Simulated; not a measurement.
# Co2N4C2, r2SCAN: a self-consistent calculation at fixed positions

Program: an electronic-structure code (development build), plane waves with its own PAW datasets. The cell matches entry 4307548 of the Crystallography Open Database, at 1.009 times its volume per atom.

## Input

Lengths are in Å, energies in eV and positions fractional. Keys for the starting density, mixing and convergence are left out.

```yaml
crystal:
  lattice:
    - [1.611066, 2.790445, 0.0]
    - [-1.611066, 2.790445, 0.0]
    - [0.0, 0.0, 9.417081]
  atoms:
    - { symbol: Co, position: [0.0, 0.0, 0.5] }
    - { symbol: Co, position: [0.0, 0.0, 0.0] }
    - { symbol: "N", position: [0.6667, 0.6666, 0.3805] }
    - { symbol: "N", position: [0.3334, 0.3333, 0.8805] }
    - { symbol: "N", position: [0.6667, 0.6666, 0.1195] }
    - { symbol: "N", position: [0.3333, 0.3333, 0.6195] }
    - { symbol: C, position: [0.6667, 0.6666, 0.25] }
    - { symbol: C, position: [0.3334, 0.3333, 0.75] }
kpoints:
  mp_grid: { grid: [6, 6, 2], shift: [0.0, 0.0, 0.5] }
magnetization:
  spin_polarized: false
scf:
  occupations: { method: fermi_dirac }
  lower_state_search: "off"
hamiltonian:
  pseudopotentials: { kind: paw }
  xc: r2scan
basis:
  ecutwfc: 500
```

## Result

- Free energy: -12302.9762 eV per cell, -1537.8720 eV per atom (its zero depends on the PAW datasets)
- Energy extrapolated to zero smearing: -12302.8990 eV per cell
- Valence electrons: 62
- k-points at the start of the run: 36
- Spin: not polarised

Electrons near each atom are the smooth valence density's integral over a sphere (radii in Å: Co 1.39, N 1.02, C 1.06). The spheres may overlap, only waves up to 11 Å⁻¹ are summed, and the values aren't ionic charges.

| Atom | Electrons |
|---|---|
| Co 1 | 16.42 |
| Co 2 | 16.42 |
| N 3 | 5.34 |
| N 4 | 5.34 |
| N 5 | 5.34 |
| N 6 | 5.34 |
| C 7 | 5.21 |
| C 8 | 5.21 |

Long-wave Fourier components of the smooth valence density, as the integral over the cell of the density times exp(-iG·r), in electrons:

| h k l | d, Å | Re | Im |
|---|---|---|---|
| 0 0 2 | 4.708 | 24.7 | 0.00 |
| 0 1 0 | 2.790 | 15.8 | 0.00 |
| 1 0 0 | 2.790 | 15.8 | 0.00 |
| 1 1 0 | 2.790 | 15.8 | 0.00 |
| 0 1 1 | 2.675 | 10.5 | 0.00 |
| 0 1 -1 | 2.675 | -10.5 | 0.00 |
| 1 0 1 | 2.675 | 10.5 | 0.00 |
| 1 0 -1 | 2.675 | -10.5 | 0.00 |
| 1 1 1 | 2.675 | -10.5 | 0.00 |
| 1 1 -1 | 2.675 | 10.5 | 0.00 |
| 0 1 2 | 2.401 | 23.3 | 0.00 |
| 0 1 -2 | 2.401 | 23.3 | 0.00 |
| 1 0 2 | 2.401 | 23.3 | 0.00 |
| 1 0 -2 | 2.401 | 23.3 | 0.00 |

This state isn't known to be the ground state. Spin polarisation was switched off, and a magnetic state may lie much lower.
